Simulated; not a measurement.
# Y2K2S4, a composed functional: a self-consistent calculation at fixed positions

Program: an electronic-structure code (development build), plane waves with its own PAW datasets. The cell is strained, with displaced atoms. It was generated, and needn't be a real material.

## Input

Lengths are in Å, energies in eV and positions fractional. Keys for the starting density, mixing and convergence are left out.

```yaml
crystal:
  lattice:
    - [5.886055, 3.389736, -0.035591]
    - [-2.067891, 3.573113, 0.021454]
    - [0.0012, -2.336443, 7.029273]
  atoms:
    - { symbol: "Y", position: [0.245374, 0.777675, 0.525238] }
    - { symbol: "Y", position: [0.759024, 0.270954, 0.474982] }
    - { symbol: K, position: [0.969242, 0.047088, 0.007094] }
    - { symbol: K, position: [0.510701, 0.48134, 0.012919] }
    - { symbol: S, position: [0.091794, 0.30125, 0.635412] }
    - { symbol: S, position: [0.612804, 0.822039, 0.70375] }
    - { symbol: S, position: [0.38739, 0.127169, 0.290488] }
    - { symbol: S, position: [0.886674, 0.690172, 0.298297] }
kpoints:
  mp_grid: { grid: [3, 5, 3], shift: [0.0, 0.5, 0.0] }
magnetization:
  spin_polarized: false
scf:
  occupations: { method: fermi_dirac }
  lower_state_search: "off"
hamiltonian:
  pseudopotentials: { kind: paw }
  xc: { exchange: { rpw86: 0.85, rpbe: 0.15 }, correlation: pbesol }
basis:
  ecutwfc: 420
```

## Result

- Free energy: -14576.3075 eV per cell, -1822.0384 eV per atom (its zero depends on the PAW datasets)
- Energy extrapolated to zero smearing: -14576.3075 eV per cell
- Valence electrons: 64
- k-points at the start of the run: 23
- Spin: not polarised

Electrons near each atom are the smooth valence density's integral over a sphere (radii in Å: Y 1.40, K 1.40, S 1.32). The spheres may overlap, only waves up to 11 Å⁻¹ are summed, and the values aren't ionic charges.

| Atom | Electrons |
|---|---|
| Y 1 | 9.01 |
| Y 2 | 9.04 |
| K 3 | 7.88 |
| K 4 | 7.89 |
| S 5 | 5.69 |
| S 6 | 5.43 |
| S 7 | 5.41 |
| S 8 | 5.53 |

Long-wave Fourier components of the smooth valence density, as the integral over the cell of the density times exp(-iG·r), in electrons:

| h k l | d, Å | Re | Im |
|---|---|---|---|
| 0 0 1 | 7.034 | -10.6 | -2.17 |
| 1 0 0 | 6.695 | 0.93 | 2.59 |
| 1 0 -1 | 5.319 | -4.13 | 2.73 |
| 1 0 1 | 4.485 | -0.96 | 2.18 |
| 0 1 0 | 3.973 | 1.84 | -1.93 |
| 0 1 -1 | 3.950 | 1.65 | -1.40 |
| 0 0 2 | 3.517 | 13.9 | -3.15 |
| 1 -1 0 | 3.491 | 1.26 | -0.07 |
| 1 1 -1 | 3.474 | -0.77 | 2.47 |
| 1 0 -2 | 3.356 | 6.68 | 0.68 |
| 2 0 0 | 3.347 | 1.82 | 1.93 |
| 1 1 0 | 3.347 | 11.0 | -3.79 |
| 1 -1 1 | 3.334 | 9.47 | 1.91 |
| 2 0 -1 | 3.243 | 9.24 | 2.21 |

This state isn't known to be the ground state.
